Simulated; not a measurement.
# TmP, PBEsol +U with spin-orbit coupling: a self-consistent calculation at fixed positions

Program: an electronic-structure code (development build), plane waves with its own PAW datasets. The cell is a known structure type with other elements put in, at an estimated volume. It was generated, and needn't be a real material.

## Input

Lengths are in Å, energies in eV and positions fractional. Keys for the starting density, mixing and convergence are left out.

```yaml
crystal:
  lattice:
    - [0.0, 2.80205365, 2.80205365]
    - [2.80205365, 0.0, 2.80205365]
    - [2.80205365, 2.80205365, 0.0]
  atoms:
    - { symbol: Tm, position: [0.0, 0.0, 0.0] }
    - { symbol: P, position: [0.5, 0.5, 0.5] }
kpoints:
  mp_grid: { grid: [6, 6, 6], shift: [0.0, 0.0, 0.0] }
magnetization:
  noncollinear: true
  spin_orbit: true
scf:
  occupations: { method: fermi_dirac, width: 0.0384 }
hamiltonian:
  pseudopotentials: { kind: paw_fr }
  xc: pbesol
  hubbard:
    projectors: all-electron-ortho-atomic
    sites: [{ species: Tm, l: f, u_eff: 2.14 }]
basis:
  ecutwfc: 420
```

## Result

- Free energy: -13552.2439 eV per cell, -6776.1220 eV per atom (its zero depends on the PAW datasets)
- Energy extrapolated to zero smearing: -13552.2312 eV per cell
- Valence electrons: 28
- k-points at the start of the run: 112 (the crystal's symmetry wasn't imposed)
- Spin: spinor wavefunctions, with every site's spin moment under 0.01 μB

Electrons near each atom are the smooth valence density's integral over a sphere (radii in Å: Tm 1.40, P 1.39). The spheres may overlap, only waves up to 11 Å⁻¹ are summed, and the values aren't ionic charges.

| Atom | Electrons |
|---|---|
| Tm 1 | 20.80 |
| P 2 | 4.58 |

Eigenvalues of the Hubbard occupation matrices (spin and orbital together):

- Tm 1 4f: 0.20 0.20 0.99 0.99 0.99 0.99 0.99 0.99 1.00 1.00 1.00 1.00 1.00 1.00

Long-wave Fourier components of the smooth valence density, as its integral over the cell times exp(-iG·r), in electrons:

| h k l | d, Å | Re | Im |
|---|---|---|---|
| 0 0 1 | 3.236 | 14.2 | 0.00 |
| 0 1 0 | 3.236 | 14.2 | 0.00 |
| 1 0 0 | 3.236 | 14.2 | 0.00 |
| 1 1 1 | 3.236 | 14.2 | 0.00 |
| 0 1 1 | 2.802 | 16.6 | 0.00 |
| 1 0 1 | 2.802 | 16.6 | 0.00 |
| 1 1 0 | 2.802 | 16.6 | 0.00 |
| 0 1 -1 | 1.981 | 11.7 | 0.00 |
| 1 0 -1 | 1.981 | 11.7 | 0.00 |
| 1 1 2 | 1.981 | 11.7 | 0.00 |
| 1 2 1 | 1.981 | 11.7 | 0.00 |
| 1 -1 0 | 1.981 | 11.7 | 0.00 |
| 2 1 1 | 1.981 | 11.7 | 0.00 |
| 1 1 -1 | 1.690 | 9.67 | 0.00 |

A later search on this cell and these settings reached a state 285 meV per atom lower, so the state above isn't the ground state. An open f shell has many self-consistent states, and a run often ends in a higher one.
